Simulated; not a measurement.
# Cs4Si2As4, BLYP: a self-consistent calculation at fixed positions

Program: an electronic-structure code (development build), plane waves with its own PAW datasets. The cell is a slab in vacuum. It was generated, and needn't be a real material.

## Input

Lengths are in Å, energies in eV and positions fractional. Keys for the starting density, mixing and convergence are left out.

```yaml
crystal:
  lattice:
    - [8.81493, 0.0, 0.0]
    - [2.351027, -6.037052, 0.0]
    - [0.0, 0.0, 19.54429]
  atoms:
    - { symbol: Cs, position: [0.35363, 0.851203, 0.283629] }
    - { symbol: Cs, position: [0.100438, 0.43921, 0.149948] }
    - { symbol: Cs, position: [0.633337, 0.186878, 0.050595] }
    - { symbol: Cs, position: [0.243061, 0.879431, 0.046713] }
    - { symbol: Si, position: [0.715067, 0.909107, 0.224834] }
    - { symbol: Si, position: [0.718637, 0.394309, 0.221678] }
    - { symbol: As, position: [0.922947, 0.023863, 0.195856] }
    - { symbol: As, position: [0.505272, 0.238423, 0.245806] }
    - { symbol: As, position: [0.785328, 0.602068, 0.299994] }
    - { symbol: As, position: [0.646721, 0.673956, 0.128112] }
kpoints:
  mp_grid: { grid: [3, 3, 1], shift: [0.0, 0.5, 0.0] }
magnetization:
  spin_polarized: false
scf:
  occupations: { method: fermi_dirac, width: 0.0478 }
  lower_state_search: "off"
hamiltonian:
  pseudopotentials: { kind: paw }
  xc: blyp
basis:
  ecutwfc: 420
```

## Result

- Free energy: -43506.1135 eV per cell, -4350.6114 eV per atom (its zero depends on the PAW datasets)
- Energy extrapolated to zero smearing: -43506.0919 eV per cell
- Valence electrons: 104
- k-points at the start of the run: 5
- Spin: not polarised

Electrons near each atom are the smooth valence density's integral over a sphere (radii in Å: Cs 1.40, Si 1.40, As 1.40). The spheres may overlap, only waves up to 11 Å⁻¹ are summed, and the values aren't ionic charges.

| Atom | Electrons |
|---|---|
| Cs 1 | 6.69 |
| Cs 2 | 6.69 |
| Cs 3 | 6.68 |
| Cs 4 | 6.66 |
| Si 5 | 3.53 |
| Si 6 | 3.44 |
| As 7 | 14.18 |
| As 8 | 14.17 |
| As 9 | 14.18 |
| As 10 | 14.04 |

Long-wave Fourier components of the smooth valence density, as its integral over the cell times exp(-iG·r), in electrons:

| h k l | d, Å | Re | Im |
|---|---|---|---|
| 0 0 1 | 19.544 | 32.1 | -82.4 |
| 0 0 2 | 9.772 | -41.4 | -31.6 |
| 1 0 0 | 8.214 | -11.7 | 26.8 |
| 1 0 1 | 7.572 | 21.3 | 11.6 |
| 1 0 -1 | 7.572 | -27.9 | -4.09 |
| 0 0 3 | 6.515 | -9.12 | 17.4 |
| 1 0 2 | 6.288 | 8.63 | -18.0 |
| 1 0 -2 | 6.288 | -4.77 | -16.6 |
| 0 1 0 | 6.037 | 2.40 | 5.69 |
| 1 1 0 | 6.017 | -0.86 | -6.23 |
| 0 1 1 | 5.768 | 9.21 | 0.96 |
| 0 1 -1 | 5.768 | 2.70 | 0.92 |
| 1 1 1 | 5.750 | 2.86 | 2.81 |
| 1 1 -1 | 5.750 | 9.84 | -3.96 |

This state isn't known to be the ground state.
